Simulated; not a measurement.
# Pb2Ti2O6, r2SCAN: a self-consistent calculation at fixed positions

Program: an electronic-structure code (development build), plane waves with its own PAW datasets. The cell matches entry 2107524 of the Crystallography Open Database, at 1.026 times its volume per atom.

## Input

Lengths are in Å, energies in eV and positions fractional. Keys for the starting density, mixing and convergence are left out.

```yaml
crystal:
  lattice:
    - [3.95505833, 3.95505833, 0.0]
    - [3.95505833, -3.95505833, 0.0]
    - [0.0, 0.0, 4.13802933]
  atoms:
    - { symbol: Pb, position: [0.0, 0.0, 0.0] }
    - { symbol: Pb, position: [0.5, 0.5, 0.0] }
    - { symbol: Ti, position: [0.0, 0.5, 0.5325] }
    - { symbol: Ti, position: [0.5, 0.0, 0.5325] }
    - { symbol: O, position: [0.0, 0.5, 0.096] }
    - { symbol: O, position: [0.5, 0.0, 0.096] }
    - { symbol: O, position: [0.25, 0.25, 0.596] }
    - { symbol: O, position: [0.75, 0.75, 0.596] }
    - { symbol: O, position: [0.25, 0.75, 0.596] }
    - { symbol: O, position: [0.75, 0.25, 0.596] }
kpoints:
  mp_grid: { grid: [3, 3, 4], shift: [0.5, 0.5, 0.0] }
magnetization:
  spin_polarized: true
scf:
  occupations: { method: fermi_dirac }
hamiltonian:
  pseudopotentials: { kind: paw }
  xc: r2scan
basis:
  ecutwfc: 500
```

## Result

- Free energy: -32271.6601 eV per cell, -3227.1660 eV per atom (its zero depends on the PAW datasets)
- Energy extrapolated to zero smearing: -32271.6601 eV per cell
- Valence electrons: 88
- k-points at the start of the run: 9
- Spin: collinear, with every site's spin moment under 0.01 μB

Electrons near each atom are the smooth valence density's integral over a sphere (radii in Å: Pb 1.40, Ti 1.40, O 0.95). The spheres may overlap, only waves up to 11 Å⁻¹ are summed, and the values aren't ionic charges.

| Atom | Electrons |
|---|---|
| Pb 1 | 11.78 |
| Pb 2 | 11.78 |
| Ti 3 | 11.79 |
| Ti 4 | 11.79 |
| O 5 | 5.71 |
| O 6 | 5.71 |
| O 7 | 5.72 |
| O 8 | 5.72 |
| O 9 | 5.72 |
| O 10 | 5.72 |

Long-wave Fourier components of the smooth valence density, as its integral over the cell times exp(-iG·r), in electrons:

| h k l | d, Å | Re | Im |
|---|---|---|---|
| 0 0 1 | 4.138 | -6.54 | 9.36 |
| 1 1 0 | 3.955 | -8.66 | 0.00 |
| 1 -1 0 | 3.955 | -8.66 | 0.00 |
| 1 1 1 | 2.859 | 20.4 | 2.18 |
| 1 1 -1 | 2.859 | 20.4 | -2.18 |
| 1 -1 1 | 2.859 | 20.4 | 2.18 |
| 1 -1 -1 | 2.859 | 20.4 | -2.18 |
| 0 2 0 | 2.797 | 18.6 | 0.00 |
| 2 0 0 | 2.797 | 18.6 | 0.00 |
| 0 2 1 | 2.317 | 17.9 | -10.3 |
| 0 2 -1 | 2.317 | 17.9 | 10.3 |
| 2 0 1 | 2.317 | 17.9 | -10.3 |
| 2 0 -1 | 2.317 | 17.9 | 10.3 |
| 0 0 2 | 2.069 | 25.0 | -21.9 |

This state isn't known to be the ground state.
